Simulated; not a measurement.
# N5P3, PBE: a self-consistent calculation at fixed positions

Program: an electronic-structure code (development build), plane waves with its own PAW datasets. The cell is strained, with displaced atoms. It was generated, and needn't be a real material.

## Input

Lengths are in Å, energies in eV and positions fractional. Keys for the starting density, mixing and convergence are left out.

```yaml
crystal:
  lattice:
    - [0.004084, 2.614586, 0.004987]
    - [-0.009482, 0.008398, 4.470015]
    - [6.533262, 1.313152, -2.246383]
  atoms:
    - { symbol: "N", position: [0.134443, 0.970739, 0.805045] }
    - { symbol: "N", position: [0.907949, 0.196738, 0.207527] }
    - { symbol: "N", position: [0.510825, 0.495131, 0.973774] }
    - { symbol: P, position: [0.694703, 0.785934, 0.620777] }
    - { symbol: P, position: [0.338206, 0.096695, 0.33107] }
    - { symbol: P, position: [0.093718, 0.32984, 0.007294] }
    - { symbol: "N", position: [0.838511, 0.899441, 0.428016] }
    - { symbol: "N", position: [0.224019, 0.468048, 0.556773] }
kpoints:
  mp_grid: { grid: [7, 4, 3], shift: [0.0, 0.0, 0.5] }
magnetization:
  spin_polarized: false
scf:
  occupations: { method: fermi_dirac }
  lower_state_search: "off"
hamiltonian:
  pseudopotentials: { kind: paw }
  xc: pbe
basis:
  ecutwfc: 420
```

## Result

- Free energy: -4184.1570 eV per cell, -523.0196 eV per atom (its zero depends on the PAW datasets)
- Energy extrapolated to zero smearing: -4184.1566 eV per cell
- Valence electrons: 40
- k-points at the start of the run: 43
- Spin: not polarised

Electrons near each atom are the smooth valence density's integral over a sphere (radii in Å: N 1.02, P 1.39). The spheres may overlap, only waves up to 11 Å⁻¹ are summed, and the values aren't ionic charges.

| Atom | Electrons |
|---|---|
| N 1 | 5.20 |
| N 2 | 5.46 |
| N 3 | 5.54 |
| P 4 | 6.90 |
| P 5 | 6.90 |
| P 6 | 8.05 |
| N 7 | 5.39 |
| N 8 | 5.04 |

Long-wave Fourier components of the smooth valence density, as its integral over the cell times exp(-iG·r), in electrons:

| h k l | d, Å | Re | Im |
|---|---|---|---|
| 0 0 1 | 6.526 | -1.98 | -0.51 |
| 0 1 -1 | 4.234 | 1.97 | -3.32 |
| 0 1 0 | 4.223 | 1.94 | -2.91 |
| 0 0 2 | 3.263 | 3.55 | 1.78 |
| 0 1 -2 | 3.124 | -7.62 | -3.69 |
| 0 1 1 | 3.111 | -7.78 | -5.96 |
| 1 0 1 | 2.565 | 2.22 | -2.07 |
| 1 0 0 | 2.562 | 3.55 | -1.39 |
| 1 1 0 | 2.261 | 3.79 | 1.24 |
| 0 1 -3 | 2.259 | -7.45 | 6.51 |
| 1 -1 1 | 2.253 | 3.65 | -1.28 |
| 0 1 2 | 2.250 | -8.46 | 5.85 |
| 1 0 2 | 2.244 | -4.25 | -0.38 |
| 1 0 -1 | 2.238 | -6.29 | 0.88 |

This state isn't known to be the ground state.
